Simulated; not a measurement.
# As4Ru2Ho2, PBE: a self-consistent calculation at fixed positions

Program: an electronic-structure code (development build), plane waves with its own PAW datasets. The cell is a known structure type with other elements put in, then strained and with its atoms displaced. It was generated, and needn't be a real material.

## Input

Lengths are in Å, energies in eV and positions fractional. Keys for the starting density, mixing and convergence are left out.

```yaml
crystal:
  lattice:
    - [3.959267, -0.084574, -0.055527]
    - [-0.084574, 3.917796, 0.01058]
    - [-0.140853, 0.026838, 10.063625]
  atoms:
    - { symbol: As, position: [0.741274, 0.24192, 0.011178] }
    - { symbol: As, position: [0.254608, 0.742159, 0.983935] }
    - { symbol: As, position: [0.273826, 0.257963, 0.668332] }
    - { symbol: As, position: [0.785086, 0.731772, 0.338931] }
    - { symbol: Ru, position: [0.772179, 0.266369, 0.490133] }
    - { symbol: Ru, position: [0.278445, 0.738384, 0.518875] }
    - { symbol: Ho, position: [0.261476, 0.267768, 0.246713] }
    - { symbol: Ho, position: [0.761163, 0.781607, 0.762272] }
kpoints:
  mp_grid: { grid: [5, 5, 2], shift: [0.0, 0.5, 0.0] }
magnetization:
  spin_polarized: false
scf:
  occupations: { method: fermi_dirac }
  lower_state_search: "off"
hamiltonian:
  pseudopotentials: { kind: paw }
  xc: pbe
basis:
  ecutwfc: 420
```

## Result

- Free energy: -53821.2358 eV per cell, -6727.6545 eV per atom (its zero depends on the PAW datasets)
- Energy extrapolated to zero smearing: -53820.5440 eV per cell
- Valence electrons: 134
- k-points at the start of the run: 26
- Spin: not polarised

Electrons near each atom are the smooth valence density's integral over a sphere (radii in Å: As 1.40, Ru 1.40, Ho 1.40). The spheres may overlap, only waves up to 11 Å⁻¹ are summed, and the values aren't ionic charges.

| Atom | Electrons |
|---|---|
| As 1 | 13.94 |
| As 2 | 13.95 |
| As 3 | 14.38 |
| As 4 | 14.39 |
| Ru 5 | 15.26 |
| Ru 6 | 15.26 |
| Ho 7 | 18.99 |
| Ho 8 | 19.01 |

Long-wave Fourier components of the smooth valence density, as its integral over the cell times exp(-iG·r), in electrons:

| h k l | d, Å | Re | Im |
|---|---|---|---|
| 0 0 1 | 10.061 | -14.4 | 1.58 |
| 0 0 2 | 5.030 | 4.15 | 1.83 |
| 1 0 0 | 3.955 | -0.66 | -0.08 |
| 0 1 0 | 3.915 | -2.62 | -0.23 |
| 1 0 -1 | 3.716 | 6.58 | 2.14 |
| 0 1 1 | 3.654 | -11.6 | 5.67 |
| 1 0 1 | 3.647 | -8.37 | -1.33 |
| 0 1 -1 | 3.643 | 18.0 | -4.78 |
| 0 0 3 | 3.353 | 17.6 | 1.56 |
| 1 0 -2 | 3.152 | 19.3 | -2.80 |
| 0 1 2 | 3.096 | -22.5 | 0.62 |
| 0 1 -2 | 3.083 | 18.2 | 1.16 |
| 1 0 2 | 3.068 | -21.6 | 5.47 |
| 1 -1 0 | 2.844 | 7.43 | 1.38 |

This state isn't known to be the ground state.
